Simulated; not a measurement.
# O6Ti2Co2, PBE: a self-consistent calculation at fixed positions

Program: an electronic-structure code (development build), plane waves with its own PAW datasets. The cell matches entry 1535275 of the Crystallography Open Database, at 1.014 times its volume per atom.

## Input

Lengths are in Å, energies in eV and positions fractional. Keys for the starting density, mixing and convergence are left out.

```yaml
crystal:
  lattice:
    - [2.336543, -4.504759, 0.0]
    - [0.0, 2.858338, -4.193108]
    - [3.174228, 4.504759, 0.0]
  atoms:
    - { symbol: O, position: [0.49, 0.72, 0.64] }
    - { symbol: O, position: [0.28, 0.13, 0.64] }
    - { symbol: O, position: [0.87, 0.51, 0.64] }
    - { symbol: O, position: [0.51, 0.28, 0.36] }
    - { symbol: O, position: [0.72, 0.87, 0.36] }
    - { symbol: O, position: [0.13, 0.49, 0.36] }
    - { symbol: Ti, position: [0.151, 0.849, 0.453] }
    - { symbol: Ti, position: [0.849, 0.151, 0.547] }
    - { symbol: Co, position: [0.35, 0.65, 0.05] }
    - { symbol: Co, position: [0.65, 0.35, 0.95] }
kpoints:
  mp_grid: { grid: [4, 4, 4], shift: [0.0, 0.0, 0.0] }
magnetization:
  spin_polarized: false
scf:
  occupations: { method: gaussian, width: 0.0465 }
  lower_state_search: "off"
hamiltonian:
  pseudopotentials: { kind: paw }
  xc: pbe
basis:
  ecutwfc: 420
```

## Result

- Free energy: -18649.7176 eV per cell, -1864.9718 eV per atom (its zero depends on the PAW datasets)
- Energy extrapolated to zero smearing: -18649.7072 eV per cell
- Valence electrons: 94
- k-points at the start of the run: 14
- Spin: not polarised

Electrons near each atom are the smooth valence density's integral over a sphere (radii in Å: O 0.95, Ti 1.40, Co 1.39). The spheres may overlap, only waves up to 11 Å⁻¹ are summed, and the values aren't ionic charges.

| Atom | Electrons |
|---|---|
| O 1 | 5.71 |
| O 2 | 5.71 |
| O 3 | 5.71 |
| O 4 | 5.71 |
| O 5 | 5.71 |
| O 6 | 5.71 |
| Ti 7 | 12.53 |
| Ti 8 | 12.53 |
| Co 9 | 16.31 |
| Co 10 | 16.31 |

Long-wave Fourier components of the smooth valence density, as its integral over the cell times exp(-iG·r), in electrons:

| h k l | d, Å | Re | Im |
|---|---|---|---|
| 0 0 1 | 4.667 | -10.3 | 0.00 |
| 0 1 0 | 4.193 | -11.7 | 0.00 |
| 1 -1 -1 | 4.193 | -11.7 | 0.00 |
| 1 0 0 | 4.193 | -11.7 | 0.00 |
| 0 1 1 | 3.722 | -13.3 | 0.00 |
| 1 -1 0 | 3.722 | -13.3 | 0.00 |
| 1 0 -1 | 3.722 | -13.3 | 0.00 |
| 1 0 1 | 2.738 | -25.3 | 0.00 |
| 0 1 -1 | 2.738 | -25.3 | 0.00 |
| 1 -1 -2 | 2.738 | -25.3 | 0.00 |
| 1 1 0 | 2.537 | 24.9 | 0.00 |
| 1 -2 -1 | 2.537 | 24.9 | 0.00 |
| 2 -1 -1 | 2.537 | 24.9 | 0.00 |
| 0 1 2 | 2.362 | 3.48 | 0.00 |

This state isn't known to be the ground state.
